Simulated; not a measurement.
# Sn4Sr2Cu2, LDA with spin-orbit coupling: a self-consistent calculation at fixed positions

Program: an electronic-structure code (development build), plane waves with its own PAW datasets. The cell is strained, with displaced atoms. It was generated, and needn't be a real material.

## Input

Lengths are in Å, energies in eV and positions fractional. Keys for the starting density, mixing and convergence are left out.

```yaml
crystal:
  lattice:
    - [4.641523, -0.016242, 0.034729]
    - [2.355501, -10.050417, 0.000629]
    - [-0.034349, -0.007739, -4.699213]
  atoms:
    - { symbol: Sn, position: [0.107116, 0.929477, 0.776619] }
    - { symbol: Sn, position: [0.042124, 0.100539, 0.332223] }
    - { symbol: Sr, position: [0.411871, 0.230122, 0.673848] }
    - { symbol: Sr, position: [0.620621, 0.794418, 0.246249] }
    - { symbol: Sn, position: [0.764989, 0.508508, 0.757933] }
    - { symbol: Sn, position: [0.221237, 0.479325, 0.287479] }
    - { symbol: Cu, position: [0.23746, 0.667851, 0.781189], spin: 1, spin_axis: [-0.00731, -0.00165, -0.99997] }
    - { symbol: Cu, position: [0.757166, 0.336694, 0.285086], spin: 1, spin_axis: [-0.00731, -0.00165, -0.99997] }
kpoints:
  mp_grid: { grid: [4, 2, 4], shift: [0.5, 0.5, 0.0] }
magnetization:
  noncollinear: true
  spin_orbit: true
scf:
  occupations: { method: fermi_dirac }
hamiltonian:
  pseudopotentials: { kind: paw_fr }
  xc: lda
basis:
  ecutwfc: 420
```

## Result

- Free energy: -43530.1352 eV per cell, -5441.2669 eV per atom (its zero depends on the PAW datasets)
- Energy extrapolated to zero smearing: -43530.0715 eV per cell
- Valence electrons: 114
- k-points at the start of the run: 32
- Spin: spinor wavefunctions, with every site's spin moment under 0.01 μB

Electrons near each atom are the smooth valence density's integral over a sphere (radii in Å: Sn 1.40, Sr 1.40, Cu 1.40). The spheres may overlap, only waves up to 11 Å⁻¹ are summed, and the values aren't ionic charges.

| Atom | Electrons |
|---|---|
| Sn 1 | 12.35 |
| Sn 2 | 12.42 |
| Sr 3 | 8.11 |
| Sr 4 | 7.99 |
| Sn 5 | 12.24 |
| Sn 6 | 12.28 |
| Cu 7 | 18.38 |
| Cu 8 | 18.57 |

Long-wave Fourier components of the smooth valence density, as its integral over the cell times exp(-iG·r), in electrons:

| h k l | d, Å | Re | Im |
|---|---|---|---|
| 0 1 0 | 10.042 | -18.7 | -3.18 |
| 0 2 0 | 5.021 | 2.80 | 2.15 |
| 0 0 1 | 4.699 | -9.03 | 0.90 |
| 1 1 0 | 4.529 | 30.1 | -9.32 |
| 1 0 0 | 4.515 | 13.1 | -8.29 |
| 0 1 1 | 4.261 | -28.5 | 14.1 |
| 0 1 -1 | 4.250 | 27.0 | 12.2 |
| 1 2 0 | 3.827 | -7.20 | -8.09 |
| 1 -1 0 | 3.802 | -10.9 | -6.32 |
| 0 2 1 | 3.437 | 19.3 | 2.89 |
| 0 2 -1 | 3.425 | -18.6 | -2.91 |
| 0 3 0 | 3.347 | 7.16 | -1.69 |
| 1 1 -1 | 3.283 | 10.1 | -4.28 |
| 1 0 -1 | 3.281 | -23.0 | -1.28 |

This state isn't known to be the ground state.
